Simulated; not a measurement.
# Ag2InLa, r2SCAN: a self-consistent calculation at fixed positions

Program: an electronic-structure code (development build), plane waves with its own PAW datasets. The cell is strained, with displaced atoms. It was generated, and needn't be a real material.

## Input

Lengths are in Å, energies in eV and positions fractional. Keys for the starting density, mixing and convergence are left out.

```yaml
crystal:
  lattice:
    - [-0.035124, 3.528766, 3.616817]
    - [3.525571, -0.052511, 3.634205]
    - [3.506419, 3.527002, -0.03336]
  atoms:
    - { symbol: Ag, position: [0.246531, 0.236306, 0.177092] }
    - { symbol: Ag, position: [0.729587, 0.764902, 0.76016] }
    - { symbol: In, position: [0.977143, 0.020178, 0.997956] }
    - { symbol: La, position: [0.519933, 0.51251, 0.520393] }
kpoints:
  mp_grid: { grid: [4, 4, 4], shift: [0.0, 0.0, 0.0] }
magnetization:
  spin_polarized: false
scf:
  occupations: { method: fermi_dirac }
  lower_state_search: "off"
hamiltonian:
  pseudopotentials: { kind: paw }
  xc: r2scan
basis:
  ecutwfc: 500
```

## Result

- Free energy: -27085.4270 eV per cell, -6771.3567 eV per atom (its zero depends on the PAW datasets)
- Energy extrapolated to zero smearing: -27085.3958 eV per cell
- Valence electrons: 62
- k-points at the start of the run: 36
- Spin: not polarised

Electrons near each atom are the smooth valence density's integral over a sphere (radii in Å: Ag 1.40, In 1.40, La 1.40). The spheres may overlap, only waves up to 11 Å⁻¹ are summed, and the values aren't ionic charges.

| Atom | Electrons |
|---|---|
| Ag 1 | 18.18 |
| Ag 2 | 18.14 |
| In 3 | 11.48 |
| La 4 | 8.28 |

Long-wave Fourier components of the smooth valence density, as the integral over the cell of the density times exp(-iG·r), in electrons:

| h k l | d, Å | Re | Im |
|---|---|---|---|
| 0 1 0 | 4.163 | 6.06 | -0.72 |
| 1 0 0 | 4.137 | 1.75 | 2.03 |
| 0 0 1 | 4.132 | 11.1 | 2.46 |
| 1 1 1 | 4.082 | -4.76 | -0.08 |
| 1 1 0 | 3.642 | -14.5 | -2.96 |
| 1 0 1 | 3.554 | -13.1 | -7.38 |
| 0 1 1 | 3.533 | -12.4 | -7.11 |
| 0 1 -1 | 2.562 | 30.6 | -5.14 |
| 1 0 -1 | 2.542 | 29.9 | -1.72 |
| 1 2 1 | 2.530 | 28.4 | 3.61 |
| 2 1 1 | 2.526 | 28.7 | 7.04 |
| 1 -1 0 | 2.525 | 30.4 | 3.28 |
| 1 1 2 | 2.486 | 24.9 | 7.31 |
| 1 2 0 | 2.194 | 1.11 | -0.20 |

This state isn't known to be the ground state.
